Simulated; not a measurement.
# Ag2Al2S3, PBE: a self-consistent calculation at fixed positions

Program: an electronic-structure code (development build), plane waves with its own PAW datasets. The cell is a crystal's, with a point defect. It was generated, and needn't be a real material.

## Input

Lengths are in Å, energies in eV and positions fractional. Keys for the starting density, mixing and convergence are left out.

```yaml
crystal:
  lattice:
    - [5.172503, 2.976764, -0.003252]
    - [-1.703011, 2.940119, -0.004869]
    - [0.00158, -0.010075, 6.693232]
  atoms:
    - { symbol: Ag, position: [0.164275, 0.439578, 0.545331] }
    - { symbol: Ag, position: [0.669975, 0.003603, 0.569502] }
    - { symbol: Al, position: [0.989905, 0.998166, 0.992778] }
    - { symbol: Al, position: [0.511514, 0.452921, 0.971966] }
    - { symbol: S, position: [0.143402, 0.47588, 0.221024] }
    - { symbol: S, position: [0.644625, 0.933897, 0.167868] }
    - { symbol: S, position: [0.34787, 0.985019, 0.802708] }
kpoints:
  mp_grid: { grid: [3, 5, 3], shift: [0.0, 0.0, 0.0] }
magnetization:
  spin_polarized: false
scf:
  occupations: { method: fermi_dirac }
  lower_state_search: "off"
hamiltonian:
  pseudopotentials: { kind: paw }
  xc: pbe
total_charge: -1
basis:
  ecutwfc: 420
```

## Result

- Free energy: -18954.2818 eV per cell, -2707.7545 eV per atom (its zero depends on the PAW datasets)
- Energy extrapolated to zero smearing: -18954.2391 eV per cell
- Valence electrons: 63
- k-points at the start of the run: 23
- Spin: not polarised

Electrons near each atom are the smooth valence density's integral over a sphere (radii in Å: Ag 1.40, Al 1.40, S 1.32). The spheres may overlap, only waves up to 11 Å⁻¹ are summed, and the values aren't ionic charges.

| Atom | Electrons |
|---|---|
| Ag 1 | 18.23 |
| Ag 2 | 18.01 |
| Al 3 | 2.15 |
| Al 4 | 2.63 |
| S 5 | 5.62 |
| S 6 | 5.59 |
| S 7 | 5.70 |

Long-wave Fourier components of the smooth valence density, as its integral over the cell times exp(-iG·r), in electrons:

| h k l | d, Å | Re | Im |
|---|---|---|---|
| 0 0 1 | 6.693 | -23.0 | 8.01 |
| 1 0 0 | 5.968 | -2.20 | -3.30 |
| 1 0 -1 | 4.457 | -3.11 | 4.18 |
| 1 0 1 | 4.452 | -1.73 | -3.11 |
| 0 1 0 | 3.398 | 3.97 | -4.51 |
| 0 0 2 | 3.347 | 14.5 | -19.3 |
| 0 1 -1 | 3.033 | -0.29 | 0.17 |
| 0 1 1 | 3.026 | 3.30 | 10.2 |
| 2 0 0 | 2.984 | -13.9 | -24.3 |
| 1 -1 0 | 2.956 | -11.0 | 25.8 |
| 1 1 0 | 2.949 | -20.3 | 19.5 |
| 1 0 -2 | 2.920 | -2.98 | -0.44 |
| 1 0 2 | 2.918 | 6.78 | 1.39 |
| 2 0 -1 | 2.727 | 9.87 | 22.0 |

This state isn't known to be the ground state.
